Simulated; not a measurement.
# Rb2Br5W, a composed functional: a self-consistent calculation at fixed positions

Program: an electronic-structure code (development build), plane waves with its own PAW datasets. The cell is a crystal's, with a point defect. It was generated, and needn't be a real material.

## Input

Lengths are in Å, energies in eV and positions fractional. Keys for the starting density, mixing and convergence are left out.

```yaml
crystal:
  lattice:
    - [0.10127, 5.587957, 4.8935]
    - [5.053301, 0.319217, 4.675554]
    - [5.477528, 5.794238, -0.10501]
  atoms:
    - { symbol: Rb, position: [0.239629, 0.249343, 0.249218] }
    - { symbol: Rb, position: [0.748416, 0.748282, 0.749196] }
    - { symbol: Br, position: [0.235661, 0.752464, 0.24046] }
    - { symbol: Br, position: [0.242353, 0.753587, 0.760502] }
    - { symbol: Br, position: [0.759759, 0.246228, 0.76111] }
    - { symbol: Br, position: [0.244131, 0.239318, 0.754119] }
    - { symbol: Br, position: [0.753278, 0.75556, 0.236867] }
    - { symbol: W, position: [0.99004, 0.990537, 0.010052] }
kpoints:
  mp_grid: { grid: [3, 3, 3], shift: [0.0, 0.0, 0.5] }
magnetization:
  spin_polarized: false
scf:
  occupations: { method: gaussian, width: 0.0133 }
  lower_state_search: "off"
hamiltonian:
  pseudopotentials: { kind: paw }
  xc: { exchange: r2scan, correlation: pbe }
basis:
  ecutwfc: 500
```

## Result

- Free energy: -30919.9448 eV per cell, -3864.9931 eV per atom (its zero depends on the PAW datasets)
- Energy extrapolated to zero smearing: -30919.9445 eV per cell
- Valence electrons: 67
- k-points at the start of the run: 14
- Spin: not polarised

Electrons near each atom are the smooth valence density's integral over a sphere (radii in Å: Rb 1.40, Br 1.40, W 1.40). The spheres may overlap, only waves up to 11 Å⁻¹ are summed, and the values aren't ionic charges.

| Atom | Electrons |
|---|---|
| Rb 1 | 7.46 |
| Rb 2 | 7.46 |
| Br 3 | 6.16 |
| Br 4 | 6.17 |
| Br 5 | 6.17 |
| Br 6 | 6.22 |
| Br 7 | 6.31 |
| W 8 | 12.42 |

Long-wave Fourier components of the smooth valence density, as its integral over the cell times exp(-iG·r), in electrons:

| h k l | d, Å | Re | Im |
|---|---|---|---|
| 0 0 1 | 6.237 | 13.5 | 5.30 |
| 1 1 1 | 6.048 | 13.2 | 6.53 |
| 1 0 0 | 5.959 | 13.4 | -5.10 |
| 0 1 0 | 5.609 | 12.1 | 6.25 |
| 1 0 1 | 5.510 | 3.00 | -0.35 |
| 0 1 1 | 5.188 | 13.6 | 0.74 |
| 1 1 0 | 4.829 | 3.00 | 0.80 |
| 1 1 2 | 3.978 | 16.2 | 1.69 |
| 2 1 1 | 3.680 | 7.43 | 1.38 |
| 1 0 -1 | 3.657 | 15.3 | 1.26 |
| 1 -1 0 | 3.603 | 15.0 | -0.19 |
| 0 1 -1 | 3.584 | 7.28 | 1.24 |
| 1 2 1 | 3.424 | 14.3 | 1.52 |
| 2 1 2 | 3.357 | 7.08 | 3.97 |

This state isn't known to be the ground state.
